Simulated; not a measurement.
# TlCe2Cd8, PBE: a self-consistent calculation at fixed positions

Program: an electronic-structure code (development build), plane waves with its own PAW datasets. The cell is a known structure type with other elements put in, then strained and with its atoms displaced. It was generated, and needn't be a real material.

## Input

Lengths are in Å, energies in eV and positions fractional. Keys for the starting density, mixing and convergence are left out.

```yaml
crystal:
  lattice:
    - [4.621227, 0.027095, 0.032067]
    - [0.027095, 4.627967, -0.11454]
    - [0.083721, -0.29904, 11.911647]
  atoms:
    - { symbol: Tl, position: [0.010177, 0.018902, 0.500742] }
    - { symbol: Ce, position: [0.999141, 0.012347, 0.808029] }
    - { symbol: Ce, position: [0.993312, 0.00805, 0.193313] }
    - { symbol: Cd, position: [0.498027, 0.994704, 0.000451] }
    - { symbol: Cd, position: [0.996382, 0.49709, 0.998772] }
    - { symbol: Cd, position: [0.002305, 0.498158, 0.615427] }
    - { symbol: Cd, position: [0.510964, 0.012736, 0.615713] }
    - { symbol: Cd, position: [0.009035, 0.487805, 0.373927] }
    - { symbol: Cd, position: [0.487767, 0.997451, 0.380512] }
    - { symbol: Cd, position: [0.497852, 0.4925, 0.814096] }
    - { symbol: Cd, position: [0.471665, 0.488968, 0.195361] }
kpoints:
  mp_grid: { grid: [4, 4, 2], shift: [0.0, 0.0, 0.5] }
magnetization:
  spin_polarized: false
scf:
  occupations: { method: fermi_dirac }
  lower_state_search: "off"
hamiltonian:
  pseudopotentials: { kind: paw }
  xc: pbe
basis:
  ecutwfc: 420
```

## Result

- Free energy: -90630.0323 eV per cell, -8239.0938 eV per atom (its zero depends on the PAW datasets)
- Energy extrapolated to zero smearing: -90629.7253 eV per cell
- Valence electrons: 197
- k-points at the start of the run: 16
- Spin: not polarised

Electrons near each atom are the smooth valence density's integral over a sphere (radii in Å: Tl 1.40, Ce 1.40, Cd 1.40). The spheres may overlap, only waves up to 11 Å⁻¹ are summed, and the values aren't ionic charges.

| Atom | Electrons |
|---|---|
| Tl 1 | 11.76 |
| Ce 2 | 9.34 |
| Ce 3 | 9.36 |
| Cd 4 | 18.77 |
| Cd 5 | 18.77 |
| Cd 6 | 18.91 |
| Cd 7 | 18.91 |
| Cd 8 | 18.91 |
| Cd 9 | 18.92 |
| Cd 10 | 18.77 |
| Cd 11 | 18.78 |

Long-wave Fourier components of the smooth valence density, as its integral over the cell times exp(-iG·r), in electrons:

| h k l | d, Å | Re | Im |
|---|---|---|---|
| 0 0 1 | 11.900 | -8.36 | -1.59 |
| 0 0 2 | 5.950 | 11.7 | 1.96 |
| 0 1 0 | 4.623 | -8.20 | -6.38 |
| 1 0 0 | 4.621 | -7.86 | -4.58 |
| 0 1 -1 | 4.384 | -16.6 | 1.53 |
| 1 0 1 | 4.328 | -20.0 | 0.54 |
| 1 0 -1 | 4.287 | -11.2 | 0.91 |
| 0 1 1 | 4.239 | -16.3 | 2.70 |
| 0 0 3 | 3.967 | 21.8 | 5.73 |
| 0 1 -2 | 3.742 | 23.2 | 2.65 |
| 1 0 2 | 3.675 | 21.5 | 0.54 |
| 1 0 -2 | 3.624 | 18.6 | 2.76 |
| 0 1 2 | 3.566 | 21.9 | -0.59 |
| 1 1 0 | 3.288 | -39.4 | 1.85 |

This state isn't known to be the ground state.
